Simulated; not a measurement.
# YbS, a composed functional: a self-consistent calculation at fixed positions

Program: an electronic-structure code (development build), plane waves with its own PAW datasets. The cell is a known structure type with other elements put in, at an estimated volume. It was generated, and needn't be a real material.

## Input

Lengths are in Å, energies in eV and positions fractional. Keys for the starting density, mixing and convergence are left out.

```yaml
crystal:
  lattice:
    - [0.0, 2.70742, 2.70742]
    - [2.70742, 0.0, 2.70742]
    - [2.70742, 2.70742, 0.0]
  atoms:
    - { symbol: Yb, position: [0.5, 0.5, 0.5] }
    - { symbol: S, position: [0.0, 0.0, 0.0] }
kpoints:
  mp_grid: { grid: [6, 6, 6], shift: [0.0, 0.0, 0.0] }
magnetization:
  spin_polarized: false
scf:
  occupations: { method: fermi_dirac }
  lower_state_search: standard
hamiltonian:
  pseudopotentials: { kind: paw }
  xc: { exchange: r2scan, correlation: pbe }
basis:
  ecutwfc: 500
```

## Result

- Free energy: -14714.5429 eV per cell, -7357.2714 eV per atom (its zero depends on the PAW datasets)
- Energy extrapolated to zero smearing: -14714.5154 eV per cell
- Valence electrons: 30
- k-points at the start of the run: 16
- Spin: not polarised

Electrons near each atom are the smooth valence density's integral over a sphere (radii in Å: Yb 1.40, S 1.32). The spheres may overlap, only waves up to 11 Å⁻¹ are summed, and the values aren't ionic charges.

| Atom | Electrons |
|---|---|
| Yb 1 | 22.19 |
| S 2 | 5.61 |

Long-wave Fourier components of the smooth valence density, as its integral over the cell times exp(-iG·r), in electrons:

| h k l | d, Å | Re | Im |
|---|---|---|---|
| 0 0 1 | 3.126 | -14.0 | 0.00 |
| 0 1 0 | 3.126 | -14.0 | 0.00 |
| 1 0 0 | 3.126 | -14.0 | 0.00 |
| 1 1 1 | 3.126 | -14.0 | 0.00 |
| 0 1 1 | 2.707 | 17.7 | 0.00 |
| 1 0 1 | 2.707 | 17.7 | 0.00 |
| 1 1 0 | 2.707 | 17.7 | 0.00 |
| 1 2 1 | 1.914 | 12.0 | 0.00 |
| 2 1 1 | 1.914 | 12.0 | 0.00 |
| 0 1 -1 | 1.914 | 12.0 | 0.00 |
| 1 0 -1 | 1.914 | 12.0 | 0.00 |
| 1 1 2 | 1.914 | 12.0 | 0.00 |
| 1 -1 0 | 1.914 | 12.0 | 0.00 |
| 0 2 1 | 1.633 | -9.12 | 0.00 |

This state isn't known to be the ground state.
